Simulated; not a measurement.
# SiO6SbBa2, PBE: a self-consistent calculation at fixed positions

Program: an electronic-structure code (development build), plane waves with its own PAW datasets. The cell is a known structure type with other elements put in, at an estimated volume. It was generated, and needn't be a real material.

## Input

Lengths are in Å, energies in eV and positions fractional. Keys for the starting density, mixing and convergence are left out.

```yaml
crystal:
  lattice:
    - [0.0, 4.169035, 4.169035]
    - [4.169035, 0.0, 4.169035]
    - [4.169035, 4.169035, 0.0]
  atoms:
    - { symbol: Si, position: [0.5, 0.5, 0.5] }
    - { symbol: O, position: [0.765, 0.235, 0.235] }
    - { symbol: O, position: [0.235, 0.765, 0.235] }
    - { symbol: O, position: [0.235, 0.765, 0.765] }
    - { symbol: O, position: [0.765, 0.235, 0.765] }
    - { symbol: O, position: [0.235, 0.235, 0.765] }
    - { symbol: O, position: [0.765, 0.765, 0.235] }
    - { symbol: Sb, position: [0.0, 0.0, 0.0] }
    - { symbol: Ba, position: [0.25, 0.25, 0.25] }
    - { symbol: Ba, position: [0.75, 0.75, 0.75] }
kpoints:
  mp_grid: { grid: [4, 4, 4], shift: [0.0, 0.0, 0.0] }
magnetization:
  spin_polarized: false
scf:
  occupations: { method: methfessel_paxton, width: 0.0277 }
  lower_state_search: "off"
hamiltonian:
  pseudopotentials: { kind: paw }
  xc: pbe
basis:
  ecutwfc: 420
```

## Result

- Free energy: -22428.5141 eV per cell, -2242.8514 eV per atom (its zero depends on the PAW datasets)
- Energy extrapolated to zero smearing: -22428.5140 eV per cell
- Valence electrons: 75
- k-points at the start of the run: 8
- Spin: not polarised

Electrons near each atom are the smooth valence density's integral over a sphere (radii in Å: Si 1.40, O 0.95, Sb 1.40, Ba 1.40). The spheres may overlap, only waves up to 11 Å⁻¹ are summed, and the values aren't ionic charges.

| Atom | Electrons |
|---|---|
| Si 1 | 2.88 |
| O 2 | 5.68 |
| O 3 | 5.68 |
| O 4 | 5.68 |
| O 5 | 5.68 |
| O 6 | 5.68 |
| O 7 | 5.68 |
| Sb 8 | 14.18 |
| Ba 9 | 7.37 |
| Ba 10 | 7.37 |

Long-wave Fourier components of the smooth valence density, as its integral over the cell times exp(-iG·r), in electrons:

| h k l | d, Å | Re | Im |
|---|---|---|---|
| 0 0 1 | 4.814 | 12.5 | 0.00 |
| 0 1 0 | 4.814 | 12.5 | 0.00 |
| 1 0 0 | 4.814 | 12.5 | 0.00 |
| 1 1 1 | 4.814 | 12.5 | 0.00 |
| 0 1 1 | 4.169 | 12.3 | 0.00 |
| 1 0 1 | 4.169 | 12.3 | 0.00 |
| 1 1 0 | 4.169 | 12.3 | 0.00 |
| 1 2 1 | 2.948 | 7.38 | 0.00 |
| 2 1 1 | 2.948 | 7.38 | 0.00 |
| 0 1 -1 | 2.948 | 7.38 | 0.00 |
| 1 0 -1 | 2.948 | 7.38 | 0.00 |
| 1 1 2 | 2.948 | 7.38 | 0.00 |
| 1 -1 0 | 2.948 | 7.38 | 0.00 |
| 0 1 2 | 2.514 | 6.34 | 0.00 |

This state isn't known to be the ground state.
